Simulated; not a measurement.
# GeCdLi2, a composed functional: a self-consistent calculation at fixed positions

Program: an electronic-structure code (development build), plane waves with its own PAW datasets. The cell is a known structure type with other elements put in, at an estimated volume, with no exact symmetry. It was generated, and needn't be a real material.

## Input

Lengths are in Å, energies in eV and positions fractional. Keys for the starting density, mixing and convergence are left out.

```yaml
crystal:
  lattice:
    - [-0.12757213, 3.16150066, 3.30345457]
    - [3.16010594, -0.03028767, 3.20616913]
    - [3.15409444, 3.0582047, -0.02427617]
  atoms:
    - { symbol: Ge, position: [0.510149, 0.47857, 0.490761] }
    - { symbol: Cd, position: [0.009616, 0.009808, 0.99585] }
    - { symbol: Li, position: [0.238422, 0.250859, 0.264193] }
    - { symbol: Li, position: [0.759489, 0.718058, 0.756702] }
kpoints:
  mp_grid: { grid: [3, 3, 3], shift: [0, 0, 0] }
magnetization:
  spin_polarized: false
scf:
  occupations: { method: methfessel_paxton, width: 0.0197 }
hamiltonian:
  pseudopotentials: { kind: paw }
  xc:
    exchange: hjs_pbesol
    correlation: pbesol
    exx: { coeff: 0.306, omega: 0.242 }
basis:
  ecutwfc: 420
```

## Result

The hybrid ran on the mesh above. Its free energy and density were then corrected to a 5×5×5 mesh, by adding the change that a PBEsol run showed between the two meshes.

- Free energy: -12889.2232 eV per cell, -3222.3058 eV per atom (its zero depends on the PAW datasets)
- Valence electrons: 40
- k-points at the start of the run: 14
- Spin: not polarised

Electrons near each atom are the smooth valence density's integral over a sphere (radii in Å: Ge 1.40, Cd 1.40, Li 1.40). The spheres may overlap, only waves up to 11 Å⁻¹ are summed, and the values aren't ionic charges.

| Atom | Electrons |
|---|---|
| Ge 1 | 12.76 |
| Cd 2 | 18.77 |
| Li 3 | 2.86 |
| Li 4 | 2.86 |

Long-wave Fourier components of the smooth valence density, as its integral over the cell times exp(-iG·r), in electrons:

| h k l | d, Å | Re | Im |
|---|---|---|---|
| 1 0 0 | 3.824 | 4.76 | -0.23 |
| 0 1 0 | 3.676 | 4.02 | -2.42 |
| 0 0 1 | 3.660 | 4.29 | -0.22 |
| 1 1 1 | 3.627 | 4.63 | -2.81 |
| 1 1 0 | 3.265 | 20.3 | -1.43 |
| 0 1 1 | 3.217 | 20.1 | 1.30 |
| 1 0 1 | 3.122 | 19.9 | -0.30 |
| 1 0 -1 | 2.335 | 22.2 | -1.71 |
| 1 -1 0 | 2.288 | 21.7 | -1.85 |
| 2 1 1 | 2.281 | 21.7 | -1.00 |
| 1 2 1 | 2.251 | 21.2 | 0.82 |
| 0 1 -1 | 2.232 | 21.4 | 0.19 |
| 1 1 2 | 2.196 | 21.0 | 0.65 |
| 2 1 0 | 1.998 | 1.77 | -1.73 |

This state isn't known to be the ground state.
